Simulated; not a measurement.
# Re2O4, PBE +U: a self-consistent calculation at fixed positions

Program: an electronic-structure code (development build), plane waves with its own PAW datasets. The cell is a known structure type with other elements put in, at an estimated volume. It was generated, and needn't be a real material.

## Input

Lengths are in Å, energies in eV and positions fractional. Keys for the starting density, mixing and convergence are left out.

```yaml
crystal:
  lattice:
    - [4.73238962, 0.0, 0.0]
    - [0.0, 4.73238962, 0.0]
    - [0.0, 0.0, 3.11084425]
  atoms:
    - { symbol: Re, position: [0.0, 0.0, 0.0], spin: 3.0 }
    - { symbol: Re, position: [0.5, 0.5, 0.5], spin: -3.0 }
    - { symbol: O, position: [0.304, 0.304, 0.0] }
    - { symbol: O, position: [0.696, 0.696, 0.0] }
    - { symbol: O, position: [0.804, 0.196, 0.5] }
    - { symbol: O, position: [0.196, 0.804, 0.5] }
kpoints:
  mp_grid: { grid: [4, 4, 6], shift: [0.5, 0.5, 0.0] }
magnetization:
  spin_polarized: true
scf:
  occupations: { method: fermi_dirac }
hamiltonian:
  pseudopotentials: { kind: paw }
  xc: pbe
  hubbard:
    projectors: all-electron-ortho-atomic
    sites: [{ species: Re, l: d, u_eff: 3.14 }]
basis:
  ecutwfc: 420
```

## Result

- Free energy: -23998.1482 eV per cell, -3999.6914 eV per atom (its zero depends on the PAW datasets)
- Energy extrapolated to zero smearing: -23998.1465 eV per cell
- Valence electrons: 54
- k-points at the start of the run: 24
- Spin: collinear
- Total spin moment of the cell: about 0.0 μB

Electrons near each atom are the smooth valence density's integral over a sphere (radii in Å: Re 1.40, O 0.95). The spheres may overlap, only waves up to 11 Å⁻¹ are summed, and the values aren't ionic charges. The spin moments are the program's own, from other spheres that don't overlap.

| Atom | Electrons | Spin moment, μB |
|---|---|---|
| Re 1 | 13.87 | 1.45 |
| Re 2 | 13.87 | -1.45 |
| O 3 | 5.80 | -0.06 |
| O 4 | 5.80 | -0.06 |
| O 5 | 5.80 | 0.06 |
| O 6 | 5.80 | 0.06 |

Long-wave Fourier components of the smooth valence density, as its integral over the cell times exp(-iG·r), in electrons:

| h k l | d, Å | Re | Im |
|---|---|---|---|
| 1 1 0 | 3.346 | 19.8 | 0.00 |
| 1 -1 0 | 3.346 | 19.8 | 0.00 |
| 0 1 1 | 2.599 | 8.41 | 0.00 |
| 0 1 -1 | 2.599 | 8.41 | 0.00 |
| 1 0 1 | 2.599 | 8.41 | 0.00 |
| 1 0 -1 | 2.599 | 8.41 | 0.00 |
| 0 2 0 | 2.366 | 0.76 | 0.00 |
| 2 0 0 | 2.366 | 0.76 | 0.00 |
| 1 1 1 | 2.278 | -12.6 | 0.00 |
| 1 1 -1 | 2.278 | -12.6 | 0.00 |
| 1 -1 1 | 2.278 | 12.6 | 0.00 |
| 1 -1 -1 | 2.278 | 12.6 | 0.00 |
| 1 2 0 | 2.116 | 7.73 | 0.00 |
| 1 -2 0 | 2.116 | -7.73 | 0.00 |

This state isn't known to be the ground state.
